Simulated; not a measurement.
# Na2Mn2Cl6, r2SCAN: a self-consistent calculation at fixed positions

Program: an electronic-structure code (development build), plane waves with its own PAW datasets. The cell is a slab in vacuum. It was generated, and needn't be a real material.

## Input

Lengths are in Å, energies in eV and positions fractional. Keys for the starting density, mixing and convergence are left out.

```yaml
crystal:
  lattice:
    - [9.81129, 0.0, 0.0]
    - [0.177916, -6.691989, 0.0]
    - [0.0, 0.0, 20.24307182]
  atoms:
    - { symbol: Na, position: [0.382891, 0.227462, 0.41989675] }
    - { symbol: Na, position: [0.159229, 0.253197, 0.58010325] }
    - { symbol: Mn, position: [0.627224, 0.247653, 0.56080947] }
    - { symbol: Mn, position: [0.903932, 0.228317, 0.44009005] }
    - { symbol: Cl, position: [0.155769, 0.063431, 0.44133636] }
    - { symbol: Cl, position: [0.895329, 0.135915, 0.5518183] }
    - { symbol: Cl, position: [0.059918, 0.561341, 0.48314348] }
    - { symbol: Cl, position: [0.39522, 0.413558, 0.57033385] }
    - { symbol: Cl, position: [0.671268, 0.38969, 0.45227311] }
    - { symbol: Cl, position: [0.50506, 0.956333, 0.50643832] }
kpoints:
  mp_grid: { grid: [2, 3, 1], shift: [0.5, 0.5, 0.0] }
magnetization:
  spin_polarized: false
scf:
  occupations: { method: fermi_dirac }
  lower_state_search: "off"
hamiltonian:
  pseudopotentials: { kind: paw }
  xc: r2scan
efield:
  axis: 3
  dipole_correction: true
  amplitude: -0.215
basis:
  ecutwfc: 500
```

## Result

- Free energy: -17290.4672 eV per cell, -1729.0467 eV per atom (its zero depends on the PAW datasets)
- Energy extrapolated to zero smearing: -17290.2345 eV per cell
- Valence electrons: 90
- k-points at the start of the run: 3
- Spin: not polarised

Electrons near each atom are the smooth valence density's integral over a sphere (radii in Å: Na 1.40, Mn 1.40, Cl 1.28). The spheres may overlap, only waves up to 11 Å⁻¹ are summed, and the values aren't ionic charges.

| Atom | Electrons |
|---|---|
| Na 1 | 8.18 |
| Na 2 | 8.18 |
| Mn 3 | 13.82 |
| Mn 4 | 13.80 |
| Cl 5 | 6.18 |
| Cl 6 | 6.21 |
| Cl 7 | 6.11 |
| Cl 8 | 6.19 |
| Cl 9 | 6.19 |
| Cl 10 | 6.15 |

Long-wave Fourier components of the smooth valence density, as its integral over the cell times exp(-iG·r), in electrons:

| h k l | d, Å | Re | Im |
|---|---|---|---|
| 0 0 1 | 20.243 | -82.9 | 0.34 |
| 0 0 2 | 10.121 | 63.5 | -0.30 |
| 1 0 0 | 9.808 | 0.22 | 3.34 |
| 1 0 1 | 8.826 | -0.69 | -8.64 |
| 1 0 -1 | 8.826 | -0.15 | 0.85 |
| 1 0 2 | 7.043 | 1.50 | 14.1 |
| 1 0 -2 | 7.043 | 0.28 | -3.60 |
| 0 0 3 | 6.748 | -36.7 | -0.28 |
| 0 1 0 | 6.692 | 2.89 | -52.9 |
| 0 1 1 | 6.354 | -1.58 | 45.7 |
| 0 1 -1 | 6.354 | -3.97 | 49.8 |
| 1 1 0 | 5.598 | 9.46 | -0.38 |
| 0 1 2 | 5.582 | 0.40 | -30.5 |
| 0 1 -2 | 5.582 | 4.43 | -37.0 |

This state isn't known to be the ground state.
